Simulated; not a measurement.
# Sr2Cd2Ge2S8, r2SCAN: a self-consistent calculation at fixed positions

Program: an electronic-structure code (development build), plane waves with its own PAW datasets. The cell is a known structure type with other elements put in, at an estimated volume. It was generated, and needn't be a real material.

## Input

Lengths are in Å, energies in eV and positions fractional. Keys for the starting density, mixing and convergence are left out.

```yaml
crystal:
  lattice:
    - [-10.434202, 0.0, 0.0]
    - [0.0, -5.152662, 3.232065]
    - [0.0, 5.152662, 3.232065]
  atoms:
    - { symbol: Sr, position: [0.0, 0.0, 0.0] }
    - { symbol: Sr, position: [0.5, 0.0, 0.0] }
    - { symbol: Cd, position: [0.25, 0.61211, 0.27383] }
    - { symbol: Cd, position: [0.75, 0.27383, 0.61211] }
    - { symbol: Ge, position: [0.25, 0.2701, 0.7057] }
    - { symbol: Ge, position: [0.75, 0.7057, 0.2701] }
    - { symbol: S, position: [0.5834, 0.9133, 0.4641] }
    - { symbol: S, position: [0.4166, 0.4641, 0.9133] }
    - { symbol: S, position: [0.9166, 0.9133, 0.4641] }
    - { symbol: S, position: [0.0834, 0.4641, 0.9133] }
    - { symbol: S, position: [0.25, 0.9147, 0.7091] }
    - { symbol: S, position: [0.75, 0.7091, 0.9147] }
    - { symbol: S, position: [0.25, 0.1958, 0.3282] }
    - { symbol: S, position: [0.75, 0.3282, 0.1958] }
kpoints:
  mp_grid: { grid: [2, 4, 4], shift: [0.0, 0.5, 0.5] }
magnetization:
  spin_polarized: false
scf:
  occupations: { method: fermi_dirac }
  lower_state_search: "off"
hamiltonian:
  pseudopotentials: { kind: paw }
  xc: r2scan
basis:
  ecutwfc: 500
```

## Result

- Free energy: -39515.0389 eV per cell, -2822.5028 eV per atom (its zero depends on the PAW datasets)
- Energy extrapolated to zero smearing: -39515.0389 eV per cell
- Valence electrons: 136
- k-points at the start of the run: 12
- Spin: not polarised

Electrons near each atom are the smooth valence density's integral over a sphere (radii in Å: Sr 1.40, Cd 1.40, Ge 1.40, S 1.32). The spheres may overlap, only waves up to 11 Å⁻¹ are summed, and the values aren't ionic charges.

| Atom | Electrons |
|---|---|
| Sr 1 | 7.95 |
| Sr 2 | 7.95 |
| Cd 3 | 18.66 |
| Cd 4 | 18.66 |
| Ge 5 | 13.66 |
| Ge 6 | 13.66 |
| S 7 | 5.42 |
| S 8 | 5.42 |
| S 9 | 5.42 |
| S 10 | 5.42 |
| S 11 | 5.48 |
| S 12 | 5.48 |
| S 13 | 5.45 |
| S 14 | 5.45 |

Long-wave Fourier components of the smooth valence density, as its integral over the cell times exp(-iG·r), in electrons:

| h k l | d, Å | Re | Im |
|---|---|---|---|
| 0 0 1 | 5.476 | -4.72 | -5.11 |
| 0 1 0 | 5.476 | -4.72 | -5.11 |
| 2 0 0 | 5.217 | -53.0 | 0.00 |
| 0 1 -1 | 5.153 | -34.3 | 0.00 |
| 1 0 1 | 4.849 | 0.99 | -8.18 |
| 1 0 -1 | 4.849 | -0.99 | -8.18 |
| 1 1 0 | 4.849 | -0.99 | 8.18 |
| 1 -1 0 | 4.849 | 0.99 | 8.18 |
| 1 1 -1 | 4.620 | -18.2 | 0.00 |
| 1 -1 1 | 4.620 | 18.2 | 0.00 |
| 2 0 1 | 3.777 | 27.6 | 7.89 |
| 2 0 -1 | 3.777 | 27.6 | -7.89 |
| 2 1 0 | 3.777 | 27.6 | 7.89 |
| 2 -1 0 | 3.777 | 27.6 | -7.89 |

This state isn't known to be the ground state.
